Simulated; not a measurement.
# Mo2Si2Nd, r2SCAN: a self-consistent calculation at fixed positions

Program: an electronic-structure code (development build), plane waves with its own PAW datasets. The cell is a known structure type with other elements put in, then strained and with its atoms displaced. It was generated, and needn't be a real material.

## Input

Lengths are in Å, energies in eV and positions fractional. Keys for the starting density, mixing and convergence are left out.

```yaml
crystal:
  lattice:
    - [-0.00338, 4.078676, -0.001366]
    - [4.077858, -0.00338, 0.002105]
    - [2.034608, 2.039354, -5.097715]
  atoms:
    - { symbol: Mo, position: [0.709978, 0.235351, 0.52508] }
    - { symbol: Mo, position: [0.227947, 0.782106, 0.486664] }
    - { symbol: Si, position: [0.407062, 0.385781, 0.249289] }
    - { symbol: Si, position: [0.636128, 0.630689, 0.746337] }
    - { symbol: Nd, position: [0.003977, 0.963831, 0.014432] }
kpoints:
  mp_grid: { grid: [5, 5, 4], shift: [0.0, 0.0, 0.0] }
magnetization:
  spin_polarized: false
scf:
  occupations: { method: fermi_dirac }
  lower_state_search: standard
hamiltonian:
  pseudopotentials: { kind: paw }
  xc: r2scan
basis:
  ecutwfc: 500
```

## Result

- Free energy: -18556.6456 eV per cell, -3711.3291 eV per atom (its zero depends on the PAW datasets)
- Energy extrapolated to zero smearing: -18556.4298 eV per cell
- Valence electrons: 50
- k-points at the start of the run: 51
- Spin: not polarised

Electrons near each atom are the smooth valence density's integral over a sphere (radii in Å: Mo 1.40, Si 1.40, Nd 1.40). The spheres may overlap, only waves up to 11 Å⁻¹ are summed, and the values aren't ionic charges.

| Atom | Electrons |
|---|---|
| Mo 1 | 13.12 |
| Mo 2 | 13.09 |
| Si 3 | 4.12 |
| Si 4 | 4.19 |
| Nd 5 | 11.59 |

Long-wave Fourier components of the smooth valence density, as its integral over the cell times exp(-iG·r), in electrons:

| h k l | d, Å | Re | Im |
|---|---|---|---|
| 0 0 1 | 5.098 | -12.1 | -0.12 |
| 1 0 1 | 3.788 | 4.72 | -0.88 |
| 0 1 0 | 3.788 | 8.34 | 1.92 |
| 1 0 0 | 3.786 | 4.54 | -0.02 |
| 0 1 1 | 3.785 | 5.28 | 1.31 |
| 1 -1 0 | 2.886 | -6.37 | -5.46 |
| 1 1 1 | 2.881 | -6.64 | -1.22 |
| 0 1 -1 | 2.612 | 2.62 | 1.67 |
| 1 0 2 | 2.612 | 8.74 | -0.97 |
| 1 0 -1 | 2.610 | 8.56 | 0.68 |
| 0 1 2 | 2.610 | 5.22 | 0.39 |
| 0 0 2 | 2.549 | 16.0 | -1.88 |
| 1 -1 1 | 2.513 | 16.5 | 0.93 |
| 1 -1 -1 | 2.510 | 16.9 | 2.73 |

This state isn't known to be the ground state.
